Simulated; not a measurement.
# Se4Cr2K2, PBE: a self-consistent calculation at fixed positions

Program: an electronic-structure code (development build), plane waves with its own PAW datasets. The cell is strained, with displaced atoms. It was generated, and needn't be a real material.

## Input

Lengths are in Å, energies in eV and positions fractional. Keys for the starting density, mixing and convergence are left out.

```yaml
crystal:
  lattice:
    - [3.172022, 5.491813, 0.07187]
    - [3.075241, -1.774723, -0.036106]
    - [-0.987007, 1.697693, -7.310988]
  atoms:
    - { symbol: Se, position: [0.390411, 0.371088, 0.187811] }
    - { symbol: Se, position: [0.882356, 0.909622, 0.201564] }
    - { symbol: Se, position: [0.112022, 0.093964, 0.790226] }
    - { symbol: Se, position: [0.585479, 0.568355, 0.821576] }
    - { symbol: Cr, position: [0.238364, 0.802779, 0.992233] }
    - { symbol: Cr, position: [0.767228, 0.228151, 0.999925] }
    - { symbol: K, position: [0.011682, 0.506053, 0.484065] }
    - { symbol: K, position: [0.498983, 0.041996, 0.509893] }
kpoints:
  mp_grid: { grid: [3, 5, 3], shift: [0.0, 0.0, 0.0] }
magnetization:
  spin_polarized: false
scf:
  occupations: { method: fermi_dirac }
  lower_state_search: "off"
hamiltonian:
  pseudopotentials: { kind: paw }
  xc: pbe
basis:
  ecutwfc: 420
```

## Result

- Free energy: -31710.0634 eV per cell, -3963.7579 eV per atom (its zero depends on the PAW datasets)
- Energy extrapolated to zero smearing: -31709.9301 eV per cell
- Valence electrons: 110
- k-points at the start of the run: 23
- Spin: not polarised

Electrons near each atom are the smooth valence density's integral over a sphere (radii in Å: Se 1.40, Cr 1.40, K 1.40). The spheres may overlap, only waves up to 11 Å⁻¹ are summed, and the values aren't ionic charges.

| Atom | Electrons |
|---|---|
| Se 1 | 15.13 |
| Se 2 | 15.23 |
| Se 3 | 15.24 |
| Se 4 | 15.19 |
| Cr 5 | 13.48 |
| Cr 6 | 13.44 |
| K 7 | 7.96 |
| K 8 | 7.98 |

Long-wave Fourier components of the smooth valence density, as its integral over the cell times exp(-iG·r), in electrons:

| h k l | d, Å | Re | Im |
|---|---|---|---|
| 0 0 1 | 7.338 | 30.4 | 0.18 |
| 1 0 0 | 6.296 | 0.35 | -2.06 |
| 1 0 1 | 5.092 | 2.21 | -0.65 |
| 1 0 -1 | 4.516 | -4.73 | 2.19 |
| 0 0 2 | 3.669 | -4.70 | 1.37 |
| 0 1 0 | 3.466 | 5.46 | -5.62 |
| 0 1 -1 | 3.435 | 2.84 | 1.01 |
| 1 0 2 | 3.351 | -1.21 | 0.99 |
| 2 0 0 | 3.148 | 1.86 | 1.22 |
| 1 1 0 | 3.071 | 21.7 | 1.66 |
| 1 -1 1 | 3.055 | 10.2 | -1.25 |
| 2 0 1 | 3.029 | 14.8 | 4.69 |
| 1 0 -2 | 3.015 | 0.17 | 1.50 |
| 1 -1 0 | 3.003 | 15.7 | -4.48 |

This state isn't known to be the ground state.
